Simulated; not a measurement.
# C3Cs, PBE: a self-consistent calculation at fixed positions

Program: an electronic-structure code (development build), plane waves with its own PAW datasets. The cell is a known structure type with other elements put in, then strained and with its atoms displaced. It was generated, and needn't be a real material.

## Input

Lengths are in Å, energies in eV and positions fractional. Keys for the starting density, mixing and convergence are left out.

```yaml
crystal:
  lattice:
    - [3.748641, 0.046442, -0.010469]
    - [0.046442, 3.875874, 0.016789]
    - [-0.010469, 0.016789, 3.729401]
  atoms:
    - { symbol: C, position: [0.978054, 0.478937, 0.507027] }
    - { symbol: C, position: [0.51128, 0.03444, 0.456728] }
    - { symbol: C, position: [0.523893, 0.55058, 0.03617] }
    - { symbol: Cs, position: [0.989105, 0.000717, 0.008991] }
kpoints:
  mp_grid: { grid: [5, 5, 5], shift: [0.0, 0.0, 0.0] }
magnetization:
  spin_polarized: false
scf:
  occupations: { method: fermi_dirac }
  lower_state_search: "off"
hamiltonian:
  pseudopotentials: { kind: paw }
  xc: pbe
basis:
  ecutwfc: 420
```

## Result

- Free energy: -6405.8002 eV per cell, -1601.4500 eV per atom (its zero depends on the PAW datasets)
- Energy extrapolated to zero smearing: -6405.7426 eV per cell
- Valence electrons: 21
- k-points at the start of the run: 63
- Spin: not polarised

Electrons near each atom are the smooth valence density's integral over a sphere (radii in Å: C 1.06, Cs 1.40). The spheres may overlap, only waves up to 11 Å⁻¹ are summed, and the values aren't ionic charges.

| Atom | Electrons |
|---|---|
| C 1 | 3.13 |
| C 2 | 3.17 |
| C 3 | 3.14 |
| Cs 4 | 6.90 |

Long-wave Fourier components of the smooth valence density, as its integral over the cell times exp(-iG·r), in electrons:

| h k l | d, Å | Re | Im |
|---|---|---|---|
| 0 1 0 | 3.875 | 1.80 | -0.11 |
| 1 0 0 | 3.748 | 1.57 | 1.26 |
| 0 0 1 | 3.729 | 1.58 | -1.44 |
| 1 1 0 | 2.727 | 0.30 | -0.70 |
| 0 1 1 | 2.699 | 0.59 | 0.91 |
| 0 1 -1 | 2.675 | 0.50 | 1.52 |
| 1 -1 0 | 2.662 | 0.27 | 0.20 |
| 1 0 -1 | 2.651 | 0.20 | -0.84 |
| 1 0 1 | 2.636 | 0.38 | 0.91 |
| 1 1 1 | 2.204 | 4.69 | -0.57 |
| 1 1 -1 | 2.199 | 4.71 | -0.51 |
| 1 -1 -1 | 2.177 | 4.78 | 0.51 |
| 1 -1 1 | 2.156 | 4.62 | 0.40 |
| 0 2 0 | 1.937 | 3.03 | -0.76 |

This state isn't known to be the ground state.
